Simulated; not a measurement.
# Sr2Cl4O8, r2SCAN: a self-consistent calculation at fixed positions

Program: an electronic-structure code (development build), plane waves with its own PAW datasets. The cell is strained, with displaced atoms. It was generated, and needn't be a real material.

## Input

Lengths are in Å, energies in eV and positions fractional. Keys for the starting density, mixing and convergence are left out.

```yaml
crystal:
  lattice:
    - [5.772944, 0.013586, -0.008146]
    - [2.871986, -6.29389, 0.033744]
    - [0.008145, 0.035461, -5.880303]
  atoms:
    - { symbol: Sr, position: [0.251423, 0.501457, 0.755374] }
    - { symbol: Sr, position: [0.749621, 0.502317, 0.250361] }
    - { symbol: Cl, position: [0.579191, 0.849832, 0.749418] }
    - { symbol: Cl, position: [0.929111, 0.146212, 0.753482] }
    - { symbol: Cl, position: [0.429135, 0.149636, 0.245642] }
    - { symbol: Cl, position: [0.075016, 0.851216, 0.249834] }
    - { symbol: O, position: [0.491383, 0.7106, 0.900136] }
    - { symbol: O, position: [0.007943, 0.291424, 0.895634] }
    - { symbol: O, position: [0.697429, 0.288228, 0.597405] }
    - { symbol: O, position: [0.804932, 0.71131, 0.6049] }
    - { symbol: O, position: [0.511843, 0.288933, 0.101573] }
    - { symbol: O, position: [0.985878, 0.707236, 0.102366] }
    - { symbol: O, position: [0.302296, 0.712211, 0.402326] }
    - { symbol: O, position: [0.198219, 0.289461, 0.400436] }
kpoints:
  mp_grid: { grid: [4, 3, 3], shift: [0.5, 0.0, 0.5] }
magnetization:
  spin_polarized: false
scf:
  occupations: { method: fermi_dirac }
  lower_state_search: "off"
hamiltonian:
  pseudopotentials: { kind: paw }
  xc: r2scan
basis:
  ecutwfc: 500
```

## Result

- Free energy: -15984.9950 eV per cell, -1141.7854 eV per atom (its zero depends on the PAW datasets)
- Energy extrapolated to zero smearing: -15984.9950 eV per cell
- Valence electrons: 96
- k-points at the start of the run: 18
- Spin: not polarised

Electrons near each atom are the smooth valence density's integral over a sphere (radii in Å: Sr 1.40, Cl 1.28, O 0.95). The spheres may overlap, only waves up to 11 Å⁻¹ are summed, and the values aren't ionic charges.

| Atom | Electrons |
|---|---|
| Sr 1 | 8.05 |
| Sr 2 | 8.06 |
| Cl 3 | 7.69 |
| Cl 4 | 7.52 |
| Cl 5 | 7.63 |
| Cl 6 | 7.46 |
| O 7 | 5.86 |
| O 8 | 5.90 |
| O 9 | 5.78 |
| O 10 | 5.90 |
| O 11 | 5.91 |
| O 12 | 5.84 |
| O 13 | 5.82 |
| O 14 | 5.82 |

Long-wave Fourier components of the smooth valence density, as its integral over the cell times exp(-iG·r), in electrons:

| h k l | d, Å | Re | Im |
|---|---|---|---|
| 0 1 0 | 6.300 | -13.3 | 0.24 |
| 0 0 1 | 5.880 | 0.30 | 0.15 |
| 1 0 0 | 5.258 | 0.01 | 0.41 |
| 1 1 0 | 5.239 | -0.20 | 0.19 |
| 0 1 -1 | 4.325 | -0.07 | -0.04 |
| 0 1 1 | 4.273 | -0.43 | 0.05 |
| 1 0 1 | 3.934 | -6.19 | 0.41 |
| 1 1 -1 | 3.917 | -6.44 | 0.06 |
| 1 1 1 | 3.907 | 5.79 | 0.08 |
| 1 0 -1 | 3.905 | 5.95 | -0.16 |
| 1 -1 0 | 3.404 | 0.07 | -0.12 |
| 1 2 0 | 3.389 | 0.42 | -0.26 |
| 0 2 0 | 3.150 | -26.0 | -0.30 |
| 1 -1 1 | 2.961 | -26.2 | 0.38 |

This state isn't known to be the ground state.
